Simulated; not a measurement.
# Ge4Rh4Lu4, a composed functional: a self-consistent calculation at fixed positions

Program: an electronic-structure code (development build), plane waves with its own PAW datasets. The cell is strained, with displaced atoms. It was generated, and needn't be a real material.

## Input

Lengths are in Å, energies in eV and positions fractional. Keys for the starting density, mixing and convergence are left out.

```yaml
crystal:
  lattice:
    - [6.578214, 0.002758, -0.005165]
    - [0.001726, 4.115474, -0.000931]
    - [-0.005746, -0.001655, 7.323873]
  atoms:
    - { symbol: Ge, position: [0.803286, 0.247689, 0.61075] }
    - { symbol: Ge, position: [0.705431, 0.730415, 0.105177] }
    - { symbol: Ge, position: [0.298891, 0.262173, 0.891159] }
    - { symbol: Ge, position: [0.182356, 0.713547, 0.399506] }
    - { symbol: Rh, position: [0.144734, 0.22718, 0.558476] }
    - { symbol: Rh, position: [0.329878, 0.722175, 0.062248] }
    - { symbol: Rh, position: [0.667569, 0.233861, 0.931518] }
    - { symbol: Rh, position: [0.830948, 0.770889, 0.447724] }
    - { symbol: Lu, position: [0.508575, 0.238362, 0.288789] }
    - { symbol: Lu, position: [0.017866, 0.733906, 0.795836] }
    - { symbol: Lu, position: [0.997358, 0.255158, 0.199347] }
    - { symbol: Lu, position: [0.507222, 0.75702, 0.69178] }
kpoints:
  mp_grid: { grid: [3, 5, 3], shift: [0.5, 0.5, 0.0] }
magnetization:
  spin_polarized: false
scf:
  occupations: { method: gaussian, width: 0.1602 }
  lower_state_search: "off"
hamiltonian:
  pseudopotentials: { kind: paw }
  xc: { exchange: r2scan, correlation: pbe }
basis:
  ecutwfc: 500
```

## Result

- Free energy: -101844.6628 eV per cell, -8487.0552 eV per atom (its zero depends on the PAW datasets)
- Energy extrapolated to zero smearing: -101844.6260 eV per cell
- Valence electrons: 224
- k-points at the start of the run: 23
- Spin: not polarised

Electrons near each atom are the smooth valence density's integral over a sphere (radii in Å: Ge 1.40, Rh 1.40, Lu 1.40). The spheres may overlap, only waves up to 11 Å⁻¹ are summed, and the values aren't ionic charges.

| Atom | Electrons |
|---|---|
| Ge 1 | 13.78 |
| Ge 2 | 13.54 |
| Ge 3 | 13.59 |
| Ge 4 | 13.66 |
| Rh 5 | 16.78 |
| Rh 6 | 16.65 |
| Rh 7 | 16.66 |
| Rh 8 | 16.75 |
| Lu 9 | 23.04 |
| Lu 10 | 23.09 |
| Lu 11 | 23.07 |
| Lu 12 | 23.01 |

Long-wave Fourier components of the smooth valence density, as the integral over the cell of the density times exp(-iG·r), in electrons:

| h k l | d, Å | Re | Im |
|---|---|---|---|
| 0 0 1 | 7.324 | -0.88 | 1.40 |
| 1 0 0 | 6.578 | 3.92 | 1.80 |
| 1 0 -1 | 4.898 | -16.0 | -3.17 |
| 1 0 1 | 4.890 | -12.9 | -1.64 |
| 0 1 0 | 4.115 | -2.33 | -0.49 |
| 0 0 2 | 3.662 | -16.5 | -5.08 |
| 0 1 -1 | 3.588 | 22.4 | -4.45 |
| 0 1 1 | 3.587 | -32.9 | -1.49 |
| 1 1 0 | 3.490 | -0.02 | 4.65 |
| 1 -1 0 | 3.488 | -5.53 | 5.60 |
| 2 0 0 | 3.289 | 18.8 | -9.55 |
| 1 0 -2 | 3.202 | -9.46 | -1.38 |
| 1 0 2 | 3.197 | 14.2 | 1.24 |
| 1 1 -1 | 3.152 | 4.80 | 2.31 |

This state isn't known to be the ground state.
